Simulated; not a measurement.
# Sn4Co2, PBE with spin-orbit coupling: a self-consistent calculation at fixed positions

Program: an electronic-structure code (development build), plane waves with its own PAW datasets. The cell is strained, with displaced atoms. It was generated, and needn't be a real material.

## Input

Lengths are in Å, energies in eV and positions fractional. Keys for the starting density, mixing and convergence are left out.

```yaml
crystal:
  lattice:
    - [-3.153925, 3.020793, 2.639577]
    - [3.136073, -3.166609, 2.788834]
    - [3.314145, 3.326829, -2.809656]
  atoms:
    - { symbol: Sn, position: [0.660068, 0.104269, 0.817143] }
    - { symbol: Sn, position: [0.178412, 0.364825, 0.517798] }
    - { symbol: Sn, position: [0.328468, 0.841033, 0.186353] }
    - { symbol: Sn, position: [0.887316, 0.705787, 0.522852] }
    - { symbol: Co, position: [0.251816, 0.23985, 0.005815], spin: 3, spin_axis: [0.60563, 0.60795, -0.51344] }
    - { symbol: Co, position: [0.753572, 0.775624, 0.01362], spin: 3, spin_axis: [0.60563, 0.60795, -0.51344] }
kpoints:
  mp_grid: { grid: [5, 4, 4], shift: [0.0, 0.0, 0.5] }
magnetization:
  noncollinear: true
  spin_orbit: true
scf:
  occupations: { method: methfessel_paxton, width: 0.0244 }
hamiltonian:
  pseudopotentials: { kind: paw_fr }
  xc: pbe
basis:
  ecutwfc: 420
```

## Result

- Free energy: -34357.7233 eV per cell, -5726.2872 eV per atom (its zero depends on the PAW datasets)
- Energy extrapolated to zero smearing: -34357.7234 eV per cell
- Valence electrons: 90
- k-points at the start of the run: 80
- Spin: spinor wavefunctions, with every site's spin moment under 0.01 μB

Electrons near each atom are the smooth valence density's integral over a sphere (radii in Å: Sn 1.40, Co 1.39). The spheres may overlap, only waves up to 11 Å⁻¹ are summed, and the values aren't ionic charges.

| Atom | Electrons |
|---|---|
| Sn 1 | 12.42 |
| Sn 2 | 12.32 |
| Sn 3 | 12.34 |
| Sn 4 | 12.34 |
| Co 5 | 16.72 |
| Co 6 | 16.79 |

Long-wave Fourier components of the smooth valence density, as its integral over the cell times exp(-iG·r), in electrons:

| h k l | d, Å | Re | Im |
|---|---|---|---|
| 0 0 1 | 4.634 | 16.9 | 0.85 |
| 1 -1 0 | 4.409 | 17.2 | 3.85 |
| 0 1 -1 | 4.233 | 4.49 | -2.44 |
| 1 0 -1 | 4.158 | -0.69 | 1.52 |
| 0 1 0 | 4.140 | 7.34 | 4.35 |
| 1 0 0 | 4.015 | 2.02 | -2.86 |
| 1 -1 -1 | 3.222 | 15.4 | 1.81 |
| 1 -1 1 | 3.167 | 9.49 | 1.48 |
| 1 1 -1 | 2.711 | 4.65 | -1.05 |
| 0 1 -2 | 2.614 | -19.8 | -2.88 |
| 1 0 -2 | 2.610 | 21.3 | 1.11 |
| 0 1 1 | 2.548 | 22.3 | -0.44 |
| 1 -2 1 | 2.526 | 20.7 | 0.74 |
| 1 -2 0 | 2.519 | -19.0 | 0.60 |

This state isn't known to be the ground state.
